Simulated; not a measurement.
# Ge3Ag3Au3, r2SCAN: a self-consistent calculation at fixed positions

Program: an electronic-structure code (development build), plane waves with its own PAW datasets. The cell is a known structure type with other elements put in, at an estimated volume. It was generated, and needn't be a real material.

## Input

Lengths are in Å, energies in eV and positions fractional. Keys for the starting density, mixing and convergence are left out.

```yaml
crystal:
  lattice:
    - [6.784595, 0.0, 0.0]
    - [-3.392298, 5.875633, 0.0]
    - [0.0, 0.0, 4.019716]
  atoms:
    - { symbol: Ge, position: [0.3333, 0.6667, 0.0] }
    - { symbol: Ge, position: [0.6667, 0.3333, 0.0] }
    - { symbol: Ag, position: [0.2505, 0.0, 0.0] }
    - { symbol: Ag, position: [0.7495, 0.7495, 0.0] }
    - { symbol: Ag, position: [0.0, 0.2505, 0.0] }
    - { symbol: Au, position: [0.5871, 0.0, 0.5] }
    - { symbol: Au, position: [0.4129, 0.4129, 0.5] }
    - { symbol: Au, position: [0.0, 0.5871, 0.5] }
    - { symbol: Ge, position: [0.0, 0.0, 0.5] }
kpoints:
  mp_grid: { grid: [3, 3, 5], shift: [0.0, 0.0, 0.5] }
magnetization:
  spin_polarized: false
scf:
  occupations: { method: cold, width: 0.0133 }
  lower_state_search: "off"
hamiltonian:
  pseudopotentials: { kind: paw }
  xc: r2scan
basis:
  ecutwfc: 500
```

## Result

- Free energy: -75208.7460 eV per cell, -8356.5273 eV per atom (its zero depends on the PAW datasets)
- Energy extrapolated to zero smearing: -75208.7457 eV per cell
- Valence electrons: 156
- k-points at the start of the run: 12
- Spin: not polarised

Electrons near each atom are the smooth valence density's integral over a sphere (radii in Å: Ge 1.40, Ag 1.40, Au 1.40). The spheres may overlap, only waves up to 11 Å⁻¹ are summed, and the values aren't ionic charges.

| Atom | Electrons |
|---|---|
| Ge 1 | 12.93 |
| Ge 2 | 12.93 |
| Ag 3 | 18.26 |
| Ag 4 | 18.25 |
| Ag 5 | 18.26 |
| Au 6 | 17.76 |
| Au 7 | 17.76 |
| Au 8 | 17.76 |
| Ge 9 | 13.09 |

Long-wave Fourier components of the smooth valence density, as its integral over the cell times exp(-iG·r), in electrons:

| h k l | d, Å | Re | Im |
|---|---|---|---|
| 0 1 0 | 5.876 | 5.02 | 0.00 |
| 1 0 0 | 5.876 | 5.02 | 0.00 |
| 1 -1 0 | 5.876 | 5.00 | 0.00 |
| 0 0 1 | 4.020 | 12.8 | 0.00 |
| 1 1 0 | 3.392 | 0.92 | -2.46 |
| 1 -2 0 | 3.392 | 0.92 | -2.46 |
| 2 -1 0 | 3.392 | 0.92 | 2.46 |
| 0 1 1 | 3.318 | 2.07 | 0.00 |
| 0 1 -1 | 3.318 | 2.07 | 0.00 |
| 1 0 1 | 3.318 | 2.07 | 0.00 |
| 1 0 -1 | 3.318 | 2.07 | 0.00 |
| 1 -1 1 | 3.318 | 2.06 | 0.00 |
| 1 -1 -1 | 3.318 | 2.06 | 0.00 |
| 0 2 0 | 2.938 | 9.67 | 0.00 |

This state isn't known to be the ground state.
